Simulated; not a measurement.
# Li2PTeO6, r2SCAN: a self-consistent calculation at fixed positions

Program: an electronic-structure code (development build), plane waves with its own PAW datasets. The cell is a known structure type with other elements put in, at an estimated volume. It was generated, and needn't be a real material.

## Input

Lengths are in Å, energies in eV and positions fractional. Keys for the starting density, mixing and convergence are left out.

```yaml
crystal:
  lattice:
    - [2.481317, 4.297765, 0.0]
    - [-2.481317, 4.297765, 0.0]
    - [0.0, -2.865177, 4.746418]
  atoms:
    - { symbol: Li, position: [0.30167, 0.30167, 0.90501] }
    - { symbol: Li, position: [0.03233, 0.03233, 0.09699] }
    - { symbol: P, position: [0.50701, 0.50701, 0.52103] }
    - { symbol: Te, position: [0.82695, 0.82695, 0.48085] }
    - { symbol: O, position: [0.873, 0.617, 0.725] }
    - { symbol: O, position: [0.235, 0.873, 0.725] }
    - { symbol: O, position: [0.617, 0.235, 0.725] }
    - { symbol: O, position: [0.103, 0.455, 0.275] }
    - { symbol: O, position: [0.717, 0.103, 0.275] }
    - { symbol: O, position: [0.455, 0.717, 0.275] }
kpoints:
  mp_grid: { grid: [5, 5, 4], shift: [0.5, 0.5, 0.0] }
magnetization:
  spin_polarized: false
scf:
  occupations: { method: fermi_dirac }
  lower_state_search: "off"
hamiltonian:
  pseudopotentials: { kind: paw }
  xc: r2scan
basis:
  ecutwfc: 500
```

## Result

- Free energy: -11574.6808 eV per cell, -1157.4681 eV per atom (its zero depends on the PAW datasets)
- Energy extrapolated to zero smearing: -11574.6338 eV per cell
- Valence electrons: 63
- k-points at the start of the run: 51
- Spin: not polarised

Electrons near each atom are the smooth valence density's integral over a sphere (radii in Å: Li 1.40, P 1.39, Te 1.40, O 0.95). The spheres may overlap, only waves up to 11 Å⁻¹ are summed, and the values aren't ionic charges.

| Atom | Electrons |
|---|---|
| Li 1 | 3.13 |
| Li 2 | 3.21 |
| P 3 | 5.92 |
| Te 4 | 15.56 |
| O 5 | 5.81 |
| O 6 | 5.81 |
| O 7 | 5.81 |
| O 8 | 5.82 |
| O 9 | 5.82 |
| O 10 | 5.82 |

Long-wave Fourier components of the smooth valence density, as its integral over the cell times exp(-iG·r), in electrons:

| h k l | d, Å | Re | Im |
|---|---|---|---|
| 0 0 1 | 4.746 | -16.3 | -1.10 |
| 0 1 0 | 4.114 | 2.49 | 10.1 |
| 1 0 0 | 4.114 | 2.49 | 10.1 |
| 1 1 -1 | 4.114 | 2.49 | -10.1 |
| 0 1 -1 | 3.679 | -1.89 | -11.3 |
| 1 0 -1 | 3.679 | -1.89 | -11.3 |
| 1 1 0 | 3.679 | -1.89 | 11.3 |
| 0 1 1 | 2.741 | -1.13 | -9.66 |
| 1 0 1 | 2.741 | -1.13 | -9.66 |
| 1 1 -2 | 2.741 | -1.13 | 9.66 |
| 1 -1 0 | 2.481 | 0.83 | 0.09 |
| 1 2 -1 | 2.481 | 0.83 | 0.09 |
| 2 1 -1 | 2.481 | 0.83 | -0.09 |
| 0 1 -2 | 2.374 | 4.10 | 5.48 |

This state isn't known to be the ground state.
